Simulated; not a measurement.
# SbMn3C, a composed functional +U: a self-consistent calculation at fixed positions

Program: an electronic-structure code (development build), plane waves with its own PAW datasets. The cell is a known structure type with other elements put in, then strained and with its atoms displaced. It was generated, and needn't be a real material.

## Input

Lengths are in Å, energies in eV and positions fractional. Keys for the starting density, mixing and convergence are left out.

```yaml
crystal:
  lattice:
    - [4.046087, 0.032464, -0.037518]
    - [0.032464, 4.112268, -0.05545]
    - [-0.037518, -0.05545, 4.093119]
  atoms:
    - { symbol: Sb, position: [0.027202, 0.016251, 0.966312] }
    - { symbol: Mn, position: [0.966308, 0.5369, 0.510281] }
    - { symbol: Mn, position: [0.483624, 0.982522, 0.509361] }
    - { symbol: Mn, position: [0.495488, 0.501245, 0.007632] }
    - { symbol: C, position: [0.494483, 0.492832, 0.491781] }
kpoints:
  mp_grid: { grid: [5, 5, 5], shift: [0.5, 0.5, 0.0] }
magnetization:
  spin_polarized: false
scf:
  occupations: { method: cold, width: 0.0126 }
  lower_state_search: "off"
hamiltonian:
  pseudopotentials: { kind: paw }
  xc:
    exchange: { pbe: { weight: 1.0, kappa: 1.153, mu: 0.1202 } }
    correlation: pbe
  hubbard:
    projectors: all-electron-ortho-atomic
    sites: [{ species: Mn, l: d, u_eff: 5.28 }]
basis:
  ecutwfc: 420
```

## Result

- Free energy: -18217.2860 eV per cell, -3643.4572 eV per atom (its zero depends on the PAW datasets)
- Energy extrapolated to zero smearing: -18217.2860 eV per cell
- Valence electrons: 64
- k-points at the start of the run: 63
- Spin: not polarised

Electrons near each atom are the smooth valence density's integral over a sphere (radii in Å: Sb 1.40, Mn 1.40, C 1.06). The spheres may overlap, only waves up to 11 Å⁻¹ are summed, and the values aren't ionic charges.

| Atom | Electrons |
|---|---|
| Sb 1 | 13.20 |
| Mn 2 | 14.83 |
| Mn 3 | 14.77 |
| Mn 4 | 14.71 |
| C 5 | 3.95 |

Eigenvalues of the Hubbard occupation matrices (for one spin):

- Mn 2 3d: 0.14 0.43 0.63 0.82 0.95
- Mn 3 3d: 0.15 0.32 0.69 0.86 0.94
- Mn 4 3d: 0.15 0.21 0.71 0.90 0.95

Long-wave Fourier components of the smooth valence density, as its integral over the cell times exp(-iG·r), in electrons:

| h k l | d, Å | Re | Im |
|---|---|---|---|
| 0 1 0 | 4.111 | -3.96 | 3.01 |
| 0 0 1 | 4.091 | -4.42 | 3.08 |
| 1 0 0 | 4.045 | -4.54 | -0.97 |
| 0 1 -1 | 2.940 | 0.20 | -6.61 |
| 1 1 0 | 2.906 | 0.59 | -3.90 |
| 1 0 -1 | 2.903 | 0.32 | -5.20 |
| 0 1 1 | 2.862 | 0.21 | -1.76 |
| 1 -1 0 | 2.861 | 1.43 | -4.57 |
| 1 0 1 | 2.851 | 0.59 | -0.32 |
| 1 1 -1 | 2.406 | 30.8 | 0.05 |
| 1 -1 1 | 2.351 | 30.8 | 3.49 |
| 1 -1 -1 | 2.338 | 29.8 | 3.62 |
| 1 1 1 | 2.334 | 31.0 | -0.27 |
| 0 2 0 | 2.055 | 29.2 | -3.01 |

A later search on this cell and these settings reached a state 40 meV per atom lower, so the state above isn't the ground state.
